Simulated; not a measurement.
# ReH2F6, LDA with spin-orbit coupling: a self-consistent calculation at fixed positions

Program: an electronic-structure code (development build), plane waves with its own PAW datasets. The cell is a known structure type with other elements put in, at an estimated volume. It was generated, and needn't be a real material.

## Input

Lengths are in Å, energies in eV and positions fractional. Keys for the starting density, mixing and convergence are left out.

```yaml
crystal:
  lattice:
    - [2.941302, 5.094483, 0.0]
    - [-2.941302, 5.094483, 0.0]
    - [0.0, 0.0, 4.576989]
  atoms:
    - { symbol: Re, position: [0.0, 0.0, 0.0] }
    - { symbol: H, position: [0.6667, 0.6666, 0.703] }
    - { symbol: H, position: [0.3333, 0.3334, 0.297] }
    - { symbol: F, position: [0.3126, 0.8437, 0.2324] }
    - { symbol: F, position: [0.8437, 0.3126, 0.2324] }
    - { symbol: F, position: [0.8437, 0.8437, 0.2324] }
    - { symbol: F, position: [0.1563, 0.1563, 0.7676] }
    - { symbol: F, position: [0.1563, 0.6874, 0.7676] }
    - { symbol: F, position: [0.6874, 0.1563, 0.7676] }
kpoints:
  mp_grid: { grid: [4, 4, 4], shift: [0.0, 0.0, 0.0] }
magnetization:
  noncollinear: true
  spin_orbit: true
scf:
  occupations: { method: fermi_dirac }
hamiltonian:
  pseudopotentials: { kind: paw_fr }
  xc: lda
basis:
  ecutwfc: 420
```

## Result

- Free energy: -15418.6462 eV per cell, -1713.1829 eV per atom (its zero depends on the PAW datasets)
- Energy extrapolated to zero smearing: -15418.4780 eV per cell
- Valence electrons: 59
- k-points at the start of the run: 24
- Spin: spinor wavefunctions, with every site's spin moment under 0.01 μB

Electrons near each atom are the smooth valence density's integral over a sphere (radii in Å: Re 1.40, H 0.66, F 0.96). The spheres may overlap, only waves up to 11 Å⁻¹ are summed, and the values aren't ionic charges.

| Atom | Electrons |
|---|---|
| Re 1 | 14.29 |
| H 2 | 0.35 |
| H 3 | 0.35 |
| F 4 | 6.63 |
| F 5 | 6.63 |
| F 6 | 6.63 |
| F 7 | 6.63 |
| F 8 | 6.63 |
| F 9 | 6.63 |

Long-wave Fourier components of the smooth valence density, as its integral over the cell times exp(-iG·r), in electrons:

| h k l | d, Å | Re | Im |
|---|---|---|---|
| 0 1 0 | 5.095 | 20.0 | 0.00 |
| 1 1 0 | 5.095 | 20.0 | 0.00 |
| 1 0 0 | 5.095 | 20.0 | 0.00 |
| 0 0 1 | 4.577 | 14.6 | 0.00 |
| 0 1 1 | 3.405 | 17.5 | 0.00 |
| 0 1 -1 | 3.405 | 2.38 | 0.00 |
| 1 1 1 | 3.405 | 2.38 | 0.00 |
| 1 1 -1 | 3.405 | 17.5 | 0.00 |
| 1 0 1 | 3.405 | 17.5 | 0.00 |
| 1 0 -1 | 3.405 | 2.38 | 0.00 |
| 1 2 0 | 2.941 | -1.63 | 0.00 |
| 1 -1 0 | 2.941 | -1.63 | 0.00 |
| 2 1 0 | 2.941 | -1.63 | 0.00 |
| 0 2 0 | 2.547 | -8.09 | 0.00 |

A later search on this cell and these settings reached a state 119 meV per atom lower, so the state above isn't the ground state.
